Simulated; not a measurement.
# Nb2S8Ag2Rb4, PBE: a self-consistent calculation at fixed positions

Program: an electronic-structure code (development build), plane waves with its own PAW datasets. The cell is a slab in vacuum. It was generated, and needn't be a real material.

## Input

Lengths are in Å, energies in eV and positions fractional. Keys for the starting density, mixing and convergence are left out.

```yaml
crystal:
  lattice:
    - [14.51315, 0.0, 0.0]
    - [-1.800015, -7.077323, 0.0]
    - [0.0, 0.0, 18.89099582]
  atoms:
    - { symbol: Nb, position: [0.775805, 0.229964, 0.40975026] }
    - { symbol: Nb, position: [0.330058, 0.672021, 0.4722088] }
    - { symbol: S, position: [0.725161, 0.964874, 0.47771394] }
    - { symbol: S, position: [0.673593, 0.416329, 0.41956524] }
    - { symbol: S, position: [0.922617, 0.393175, 0.44554741] }
    - { symbol: S, position: [0.002376, 0.908786, 0.52883356] }
    - { symbol: S, position: [0.378731, 0.935711, 0.4043863] }
    - { symbol: S, position: [0.433794, 0.480415, 0.45800633] }
    - { symbol: S, position: [0.186517, 0.504899, 0.43306653] }
    - { symbol: S, position: [0.320343, 0.766477, 0.58411871] }
    - { symbol: Ag, position: [0.882986, 0.118694, 0.5260108] }
    - { symbol: Ag, position: [0.435251, 0.560967, 0.58638069] }
    - { symbol: Rb, position: [0.789434, 0.580475, 0.57404804] }
    - { symbol: Rb, position: [0.082134, 0.54987, 0.5956137] }
    - { symbol: Rb, position: [0.532629, 0.100736, 0.53684931] }
    - { symbol: Rb, position: [0.236166, 0.123062, 0.51642013] }
kpoints:
  mp_grid: { grid: [2, 3, 1], shift: [0.0, 0.0, 0.0] }
magnetization:
  spin_polarized: false
scf:
  occupations: { method: fermi_dirac }
hamiltonian:
  pseudopotentials: { kind: paw }
  xc: pbe
basis:
  ecutwfc: 420
efield:
  axis: 3
  dipole_correction: true
```

## Result

- Free energy: -44579.8054 eV per cell, -2786.2378 eV per atom (its zero depends on the PAW datasets)
- Energy extrapolated to zero smearing: -44579.6966 eV per cell
- Valence electrons: 148
- k-points at the start of the run: 4
- Spin: not polarised

Electrons near each atom are the smooth valence density's integral over a sphere (radii in Å: Nb 1.40, S 1.32, Ag 1.40, Rb 1.40). The spheres may overlap, only waves up to 11 Å⁻¹ are summed, and the values aren't ionic charges.

| Atom | Electrons |
|---|---|
| Nb 1 | 11.50 |
| Nb 2 | 11.74 |
| S 3 | 5.37 |
| S 4 | 5.29 |
| S 5 | 5.33 |
| S 6 | 5.10 |
| S 7 | 5.30 |
| S 8 | 5.32 |
| S 9 | 5.31 |
| S 10 | 5.47 |
| Ag 11 | 18.07 |
| Ag 12 | 18.01 |
| Rb 13 | 7.44 |
| Rb 14 | 7.44 |
| Rb 15 | 7.45 |
| Rb 16 | 7.45 |

Long-wave Fourier components of the smooth valence density, as its integral over the cell times exp(-iG·r), in electrons:

| h k l | d, Å | Re | Im |
|---|---|---|---|
| 0 0 1 | 18.891 | -134 | 6.21 |
| 1 0 0 | 14.065 | -7.73 | -0.12 |
| 1 0 1 | 11.282 | 13.0 | -1.17 |
| 1 0 -1 | 11.282 | -1.42 | 0.62 |
| 0 0 2 | 9.445 | 96.6 | -10.8 |
| 1 0 2 | 7.841 | -11.4 | 2.51 |
| 1 0 -2 | 7.841 | 9.99 | -0.27 |
| 0 1 0 | 7.077 | -13.4 | -4.82 |
| 1 -1 0 | 7.059 | -17.1 | 32.8 |
| 2 0 0 | 7.033 | -8.80 | 43.8 |
| 0 1 1 | 6.628 | -1.95 | -0.60 |
| 0 1 -1 | 6.628 | 20.3 | 11.4 |
| 1 -1 1 | 6.613 | 10.7 | -19.3 |
| 1 -1 -1 | 6.613 | 16.8 | -42.1 |

This state isn't known to be the ground state.
